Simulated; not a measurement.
# Hg4Cl4, a composed functional: a self-consistent calculation at fixed positions

Program: an electronic-structure code (development build), plane waves with its own PAW datasets. The cell is a slab in vacuum. It was generated, and needn't be a real material.

## Input

Lengths are in Å, energies in eV and positions fractional. Keys for the starting density, mixing and convergence are left out.

```yaml
crystal:
  lattice:
    - [4.353041, 0.0, 0.0]
    - [2.169896, -5.821011, 0.0]
    - [0.0, 0.0, 24.0773515]
  atoms:
    - { symbol: Hg, position: [0.108451, 0.8023, 0.35302886] }
    - { symbol: Hg, position: [0.960346, 0.085604, 0.51848058] }
    - { symbol: Hg, position: [0.764431, 0.483654, 0.47648969] }
    - { symbol: Hg, position: [0.633043, 0.766995, 0.64697114] }
    - { symbol: Cl, position: [0.299551, 0.403435, 0.38809535] }
    - { symbol: Cl, position: [0.145111, 0.691488, 0.55517443] }
    - { symbol: Cl, position: [0.564959, 0.875355, 0.43892348] }
    - { symbol: Cl, position: [0.422531, 0.170127, 0.6049492] }
kpoints:
  mp_grid: { grid: [5, 3, 1], shift: [0.5, 0.5, 0.0] }
magnetization:
  spin_polarized: false
scf:
  occupations: { method: gaussian, width: 0.0269 }
  lower_state_search: "off"
hamiltonian:
  pseudopotentials: { kind: paw }
  xc: { exchange: { rpbe: 0.88, pbe: 0.12 }, correlation: pbesol }
efield:
  axis: 3
  dipole_correction: true
basis:
  ecutwfc: 420
```

## Result

- Free energy: -59714.0807 eV per cell, -7464.2601 eV per atom (its zero depends on the PAW datasets)
- Energy extrapolated to zero smearing: -59714.0777 eV per cell
- Valence electrons: 108
- k-points at the start of the run: 8
- Spin: not polarised

Electrons near each atom are the smooth valence density's integral over a sphere (radii in Å: Hg 1.40, Cl 1.28). The spheres may overlap, only waves up to 11 Å⁻¹ are summed, and the values aren't ionic charges.

| Atom | Electrons |
|---|---|
| Hg 1 | 18.42 |
| Hg 2 | 18.57 |
| Hg 3 | 18.57 |
| Hg 4 | 18.40 |
| Cl 5 | 6.17 |
| Cl 6 | 6.20 |
| Cl 7 | 6.20 |
| Cl 8 | 6.15 |

Long-wave Fourier components of the smooth valence density, as the integral over the cell of the density times exp(-iG·r), in electrons:

| h k l | d, Å | Re | Im |
|---|---|---|---|
| 0 0 1 | 24.077 | -86.9 | -1.09 |
| 0 0 2 | 12.039 | 39.5 | 1.66 |
| 0 0 3 | 8.026 | 0.40 | -1.54 |
| 0 0 4 | 6.019 | -9.19 | 1.05 |
| 0 1 0 | 5.821 | 5.08 | 23.9 |
| 0 1 1 | 5.658 | -1.82 | -7.98 |
| 0 1 -1 | 5.658 | -3.35 | -15.6 |
| 0 1 2 | 5.240 | -4.41 | -21.7 |
| 0 1 -2 | 5.240 | -0.98 | -6.01 |
| 0 0 5 | 4.816 | -9.63 | -0.66 |
| 0 1 3 | 4.712 | 8.83 | 42.6 |
| 0 1 -3 | 4.712 | 3.49 | 19.7 |
| 0 1 4 | 4.184 | -8.15 | -39.9 |
| 0 1 -4 | 4.184 | -1.81 | -13.0 |

This state isn't known to be the ground state.
